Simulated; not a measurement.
# SiLiGa, r2SCAN: a self-consistent calculation at fixed positions

Program: an electronic-structure code (development build), plane waves with its own PAW datasets. The cell matches entry 1522611 of the Crystallography Open Database, at 1.049 times its volume per atom.

## Input

Lengths are in Å, energies in eV and positions fractional. Keys for the starting density, mixing and convergence are left out.

```yaml
crystal:
  lattice:
    - [0.0, 3.09444, 3.09444]
    - [3.09444, 0.0, 3.09444]
    - [3.09444, 3.09444, 0.0]
  atoms:
    - { symbol: Si, position: [0.5, 0.5, 0.5] }
    - { symbol: Li, position: [0.0, 0.0, 0.0] }
    - { symbol: Ga, position: [0.25, 0.25, 0.25] }
kpoints:
  mp_grid: { grid: [5, 5, 5], shift: [0.0, 0.0, 0.0] }
magnetization:
  spin_polarized: false
scf:
  occupations: { method: fermi_dirac, width: 0.1113 }
  lower_state_search: "off"
hamiltonian:
  pseudopotentials: { kind: paw }
  xc: r2scan
basis:
  ecutwfc: 500
```

## Result

- Free energy: -4634.7370 eV per cell, -1544.9123 eV per atom (its zero depends on the PAW datasets)
- Energy extrapolated to zero smearing: -4634.7305 eV per cell
- Valence electrons: 20
- k-points at the start of the run: 10
- Spin: not polarised

Electrons near each atom are the smooth valence density's integral over a sphere (radii in Å: Si 1.40, Li 1.40, Ga 1.40). The spheres may overlap, only waves up to 11 Å⁻¹ are summed, and the values aren't ionic charges.

| Atom | Electrons |
|---|---|
| Si 1 | 3.01 |
| Li 2 | 2.56 |
| Ga 3 | 12.06 |

Long-wave Fourier components of the smooth valence density, as its integral over the cell times exp(-iG·r), in electrons:

| h k l | d, Å | Re | Im |
|---|---|---|---|
| 0 0 1 | 3.573 | 0.36 | -9.93 |
| 0 1 0 | 3.573 | 0.36 | -9.93 |
| 1 0 0 | 3.573 | 0.36 | -9.93 |
| 1 1 1 | 3.573 | 0.36 | 9.93 |
| 0 1 1 | 3.094 | -6.28 | 0.00 |
| 1 0 1 | 3.094 | -6.28 | 0.00 |
| 1 1 0 | 3.094 | -6.28 | 0.00 |
| 0 1 -1 | 2.188 | 9.07 | 0.00 |
| 1 0 -1 | 2.188 | 9.07 | 0.00 |
| 1 1 2 | 2.188 | 9.07 | 0.00 |
| 1 2 1 | 2.188 | 9.07 | 0.00 |
| 1 -1 0 | 2.188 | 9.07 | 0.00 |
| 2 1 1 | 2.188 | 9.07 | 0.00 |
| 0 1 2 | 1.866 | 1.57 | 6.47 |

This state isn't known to be the ground state.
